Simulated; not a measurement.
# Mg8Yb4, PBE: a self-consistent calculation at fixed positions

Program: an electronic-structure code (development build), plane waves with its own PAW datasets. The cell is strained, with displaced atoms. It was generated, and needn't be a real material.

## Input

Lengths are in Å, energies in eV and positions fractional. Keys for the starting density, mixing and convergence are left out.

```yaml
crystal:
  lattice:
    - [6.384789, -0.005918, 0.003777]
    - [-3.19752, 5.557114, -0.001245]
    - [0.00612, 0.001203, 10.373137]
  atoms:
    - { symbol: Mg, position: [0.808845, 0.666636, 0.255514] }
    - { symbol: Mg, position: [0.169391, 0.868418, 0.736705] }
    - { symbol: Mg, position: [0.351981, 0.193076, 0.215346] }
    - { symbol: Mg, position: [0.162992, 0.343569, 0.739884] }
    - { symbol: Mg, position: [0.807997, 0.152536, 0.248413] }
    - { symbol: Mg, position: [0.681882, 0.844432, 0.736978] }
    - { symbol: Yb, position: [0.345735, 0.684981, 0.057887] }
    - { symbol: Yb, position: [0.6765, 0.335378, 0.557494] }
    - { symbol: Yb, position: [0.337314, 0.651745, 0.460352] }
    - { symbol: Yb, position: [0.631578, 0.303542, 0.918346] }
    - { symbol: Mg, position: [0.988924, 0.968392, 0.985668] }
    - { symbol: Mg, position: [0.011969, 0.994604, 0.496353] }
kpoints:
  mp_grid: { grid: [3, 3, 2], shift: [0.5, 0.5, 0.5] }
magnetization:
  spin_polarized: false
scf:
  occupations: { method: fermi_dirac }
  lower_state_search: "off"
hamiltonian:
  pseudopotentials: { kind: paw }
  xc: pbe
basis:
  ecutwfc: 420
```

## Result

- Free energy: -70571.1355 eV per cell, -5880.9280 eV per atom (its zero depends on the PAW datasets)
- Energy extrapolated to zero smearing: -70570.8538 eV per cell
- Valence electrons: 176
- k-points at the start of the run: 9
- Spin: not polarised

Electrons near each atom are the smooth valence density's integral over a sphere (radii in Å: Mg 1.40, Yb 1.40). The spheres may overlap, only waves up to 11 Å⁻¹ are summed, and the values aren't ionic charges.

| Atom | Electrons |
|---|---|
| Mg 1 | 8.81 |
| Mg 2 | 8.87 |
| Mg 3 | 8.82 |
| Mg 4 | 8.84 |
| Mg 5 | 8.79 |
| Mg 6 | 8.86 |
| Yb 7 | 21.90 |
| Yb 8 | 21.92 |
| Yb 9 | 21.92 |
| Yb 10 | 21.91 |
| Mg 11 | 8.83 |
| Mg 12 | 8.84 |

Long-wave Fourier components of the smooth valence density, as its integral over the cell times exp(-iG·r), in electrons:

| h k l | d, Å | Re | Im |
|---|---|---|---|
| 0 0 1 | 10.373 | -2.68 | 6.39 |
| 0 1 0 | 5.554 | -10.9 | -0.81 |
| 1 -1 0 | 5.540 | -12.3 | -1.04 |
| 1 0 0 | 5.531 | -22.5 | 1.14 |
| 0 0 2 | 5.187 | 26.0 | -5.11 |
| 0 1 1 | 4.897 | 20.3 | 1.29 |
| 0 1 -1 | 4.896 | -4.67 | -1.94 |
| 1 -1 1 | 4.889 | 12.1 | -5.43 |
| 1 -1 -1 | 4.885 | -12.1 | -1.55 |
| 1 0 1 | 4.883 | -13.4 | -1.61 |
| 1 0 -1 | 4.878 | 2.25 | -4.04 |
| 0 1 2 | 3.791 | -12.3 | 7.38 |
| 0 1 -2 | 3.790 | -23.7 | 7.41 |
| 1 -1 2 | 3.788 | -14.8 | 5.87 |

This state isn't known to be the ground state.
